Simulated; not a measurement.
# Zn2Cd4Sn, r2SCAN: a self-consistent calculation at fixed positions

Program: an electronic-structure code (development build), plane waves with its own PAW datasets. The cell is a known structure type with other elements put in, then strained and with its atoms displaced. It was generated, and needn't be a real material.

## Input

Lengths are in Å, energies in eV and positions fractional. Keys for the starting density, mixing and convergence are left out.

```yaml
crystal:
  lattice:
    - [3.825161, -0.006386, 0.006676]
    - [-1.918111, 3.232769, 0.039882]
    - [-1.892895, 1.240668, 12.031691]
  atoms:
    - { symbol: Zn, position: [0.456716, 0.562477, 0.29539] }
    - { symbol: Zn, position: [0.557172, 0.428065, 0.709981] }
    - { symbol: Cd, position: [0.150861, 0.841542, 0.442983] }
    - { symbol: Cd, position: [0.870266, 0.152642, 0.566144] }
    - { symbol: Sn, position: [0.001305, 0.029411, 0.999839] }
    - { symbol: Cd, position: [0.259251, 0.711095, 0.855316] }
    - { symbol: Cd, position: [0.746773, 0.287465, 0.145766] }
kpoints:
  mp_grid: { grid: [6, 6, 2], shift: [0.0, 0.5, 0.0] }
magnetization:
  spin_polarized: false
scf:
  occupations: { method: gaussian, width: 0.1239 }
  lower_state_search: "off"
hamiltonian:
  pseudopotentials: { kind: paw }
  xc: r2scan
basis:
  ecutwfc: 500
```

## Result

- Free energy: -45760.0769 eV per cell, -6537.1538 eV per atom (its zero depends on the PAW datasets)
- Energy extrapolated to zero smearing: -45760.0636 eV per cell
- Valence electrons: 118
- k-points at the start of the run: 36
- Spin: not polarised

Electrons near each atom are the smooth valence density's integral over a sphere (radii in Å: Zn 1.40, Cd 1.40, Sn 1.40). The spheres may overlap, only waves up to 11 Å⁻¹ are summed, and the values aren't ionic charges.

| Atom | Electrons |
|---|---|
| Zn 1 | 11.14 |
| Zn 2 | 11.17 |
| Cd 3 | 18.91 |
| Cd 4 | 18.92 |
| Sn 5 | 12.39 |
| Cd 6 | 18.88 |
| Cd 7 | 18.85 |

Long-wave Fourier components of the smooth valence density, as its integral over the cell times exp(-iG·r), in electrons:

| h k l | d, Å | Re | Im |
|---|---|---|---|
| 0 0 1 | 12.017 | -4.96 | 1.07 |
| 0 0 2 | 6.009 | 9.88 | -0.75 |
| 0 0 3 | 4.006 | -17.5 | 0.70 |
| 1 -1 -1 | 3.285 | 0.96 | 1.60 |
| 1 0 0 | 3.277 | 8.96 | -0.52 |
| 1 -1 0 | 3.236 | -13.6 | 1.89 |
| 1 0 -1 | 3.223 | -13.0 | 0.34 |
| 0 1 0 | 3.208 | 1.57 | -1.81 |
| 0 1 1 | 3.193 | -11.8 | -1.41 |
| 1 -1 -2 | 3.106 | -6.79 | 2.09 |
| 1 0 1 | 3.104 | 4.58 | 1.81 |
| 0 1 -1 | 3.014 | -0.10 | -2.55 |
| 0 0 4 | 3.004 | -6.70 | -0.27 |
| 1 -1 1 | 2.986 | -8.67 | 1.63 |

This state isn't known to be the ground state.
